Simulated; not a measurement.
# V2C2Cl6, r2SCAN: a self-consistent calculation at fixed positions

Program: an electronic-structure code (development build), plane waves with its own PAW datasets. The cell is a slab in vacuum. It was generated, and needn't be a real material.

## Input

Lengths are in Å, energies in eV and positions fractional. Keys for the starting density, mixing and convergence are left out.

```yaml
crystal:
  lattice:
    - [5.940663, 0.0, 0.0]
    - [-3.0444, 6.547827, 0.0]
    - [0.0, 0.0, 15.789228]
  atoms:
    - { symbol: V, position: [0.650607, 0.182067, 0.26303], spin: 2.0 }
    - { symbol: V, position: [0.360398, 0.57726, 0.109746], spin: 2.0 }
    - { symbol: C, position: [0.023555, 0.881547, 0.188401] }
    - { symbol: C, position: [0.723553, 0.277928, 0.037961] }
    - { symbol: Cl, position: [0.74984, 0.905947, 0.195591] }
    - { symbol: Cl, position: [0.19152, 0.953423, 0.278081] }
    - { symbol: Cl, position: [0.123239, 0.80535, 0.101435] }
    - { symbol: Cl, position: [0.997821, 0.279856, 0.03108] }
    - { symbol: Cl, position: [0.150538, 0.443397, 0.258675] }
    - { symbol: Cl, position: [0.596358, 0.337192, 0.128538] }
kpoints:
  mp_grid: { grid: [4, 3, 1], shift: [0.0, 0.0, 0.0] }
magnetization:
  spin_polarized: true
scf:
  occupations: { method: fermi_dirac }
hamiltonian:
  pseudopotentials: { kind: paw }
  xc: r2scan
basis:
  ecutwfc: 500
```

## Result

- Free energy: -12833.3636 eV per cell, -1283.3364 eV per atom (its zero depends on the PAW datasets)
- Energy extrapolated to zero smearing: -12833.2991 eV per cell
- Valence electrons: 76
- k-points at the start of the run: 7
- Spin: collinear
- Total spin moment of the cell: about 8.0 μB

Electrons near each atom are the smooth valence density's integral over a sphere (radii in Å: V 1.40, C 1.06, Cl 1.28). The spheres may overlap, only waves up to 11 Å⁻¹ are summed, and the values aren't ionic charges. The spin moments are the program's own, from other spheres that don't overlap.

| Atom | Electrons | Spin moment, μB |
|---|---|---|
| V 1 | 11.78 | 2.83 |
| V 2 | 11.69 | 2.85 |
| C 3 | 4.39 | -0.02 |
| C 4 | 3.97 | 0.36 |
| Cl 5 | 6.48 | 0.00 |
| Cl 6 | 6.51 | -0.01 |
| Cl 7 | 6.49 | 0.00 |
| Cl 8 | 6.55 | 0.02 |
| Cl 9 | 6.19 | -0.01 |
| Cl 10 | 6.46 | 0.01 |

Long-wave Fourier components of the smooth valence density, as its integral over the cell times exp(-iG·r), in electrons:

| h k l | d, Å | Re | Im |
|---|---|---|---|
| 0 0 1 | 15.789 | 31.7 | -55.5 |
| 0 0 2 | 7.895 | -18.7 | -29.8 |
| 0 1 0 | 6.548 | -0.77 | -8.80 |
| 0 1 1 | 6.048 | -12.5 | -5.16 |
| 0 1 -1 | 6.048 | -3.87 | 2.11 |
| 1 -1 0 | 5.433 | -11.4 | 4.10 |
| 1 0 0 | 5.387 | -0.32 | -1.79 |
| 0 0 3 | 5.263 | -5.49 | 1.77 |
| 1 -1 1 | 5.137 | -1.41 | 13.7 |
| 1 -1 -1 | 5.137 | -2.35 | -2.17 |
| 1 0 1 | 5.098 | -0.23 | 0.49 |
| 1 0 -1 | 5.098 | 1.48 | -4.28 |
| 0 1 2 | 5.040 | -5.38 | 9.30 |
| 0 1 -2 | 5.040 | -18.0 | -7.36 |

This state isn't known to be the ground state.
